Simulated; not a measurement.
# Hg4Hf2Se6, PBE: a self-consistent calculation at fixed positions

Program: an electronic-structure code (development build), plane waves with its own PAW datasets. The cell is a known structure type with other elements put in, at an estimated volume. It was generated, and needn't be a real material.

## Input

Lengths are in Å, energies in eV and positions fractional. Keys for the starting density, mixing and convergence are left out.

```yaml
crystal:
  lattice:
    - [8.113064, 0.0, 0.0]
    - [0.0, 3.861525, 0.0]
    - [-1.367582, 0.0, 10.479696]
  atoms:
    - { symbol: Hg, position: [0.06445, 0.25, 0.65805] }
    - { symbol: Hg, position: [0.93555, 0.75, 0.34195] }
    - { symbol: Hg, position: [0.74973, 0.25, 0.00293] }
    - { symbol: Hg, position: [0.25027, 0.75, 0.99707] }
    - { symbol: Hf, position: [0.4096, 0.25, 0.33423] }
    - { symbol: Hf, position: [0.5904, 0.75, 0.66577] }
    - { symbol: Se, position: [0.13036, 0.25, 0.19044] }
    - { symbol: Se, position: [0.86964, 0.75, 0.80956] }
    - { symbol: Se, position: [0.45271, 0.25, 0.78917] }
    - { symbol: Se, position: [0.54729, 0.75, 0.21083] }
    - { symbol: Se, position: [0.69076, 0.25, 0.51355] }
    - { symbol: Se, position: [0.30924, 0.75, 0.48645] }
kpoints:
  mp_grid: { grid: [3, 5, 2], shift: [0.5, 0.0, 0.5] }
magnetization:
  spin_polarized: false
scf:
  occupations: { method: fermi_dirac }
  lower_state_search: "off"
hamiltonian:
  pseudopotentials: { kind: paw }
  xc: pbe
basis:
  ecutwfc: 420
```

## Result

- Free energy: -119517.0236 eV per cell, -9959.7520 eV per atom (its zero depends on the PAW datasets)
- Energy extrapolated to zero smearing: -119516.8948 eV per cell
- Valence electrons: 228
- k-points at the start of the run: 9
- Spin: not polarised

Electrons near each atom are the smooth valence density's integral over a sphere (radii in Å: Hg 1.40, Hf 1.40, Se 1.40). The spheres may overlap, only waves up to 11 Å⁻¹ are summed, and the values aren't ionic charges.

| Atom | Electrons |
|---|---|
| Hg 1 | 18.41 |
| Hg 2 | 18.41 |
| Hg 3 | 18.41 |
| Hg 4 | 18.41 |
| Hf 5 | 23.92 |
| Hf 6 | 23.92 |
| Se 7 | 14.93 |
| Se 8 | 14.93 |
| Se 9 | 15.03 |
| Se 10 | 15.03 |
| Se 11 | 15.11 |
| Se 12 | 15.11 |

Long-wave Fourier components of the smooth valence density, as its integral over the cell times exp(-iG·r), in electrons:

| h k l | d, Å | Re | Im |
|---|---|---|---|
| 0 0 1 | 10.480 | -19.7 | 0.00 |
| 1 0 0 | 8.045 | -25.9 | 0.00 |
| 1 0 -1 | 6.822 | 36.3 | 0.00 |
| 1 0 1 | 6.016 | -9.98 | 0.00 |
| 0 0 2 | 5.240 | -19.1 | 0.00 |
| 1 0 -2 | 4.676 | 1.00 | 0.00 |
| 1 0 2 | 4.152 | 9.14 | 0.00 |
| 2 0 0 | 4.022 | 8.25 | 0.00 |
| 2 0 -1 | 3.929 | -40.7 | 0.00 |
| 0 1 1 | 3.623 | -6.69 | 0.00 |
| 0 1 -1 | 3.623 | 6.69 | 0.00 |
| 2 0 1 | 3.603 | -12.2 | 0.00 |
| 0 0 3 | 3.493 | 32.9 | 0.00 |
| 1 1 0 | 3.481 | -5.49 | 0.00 |

This state isn't known to be the ground state.
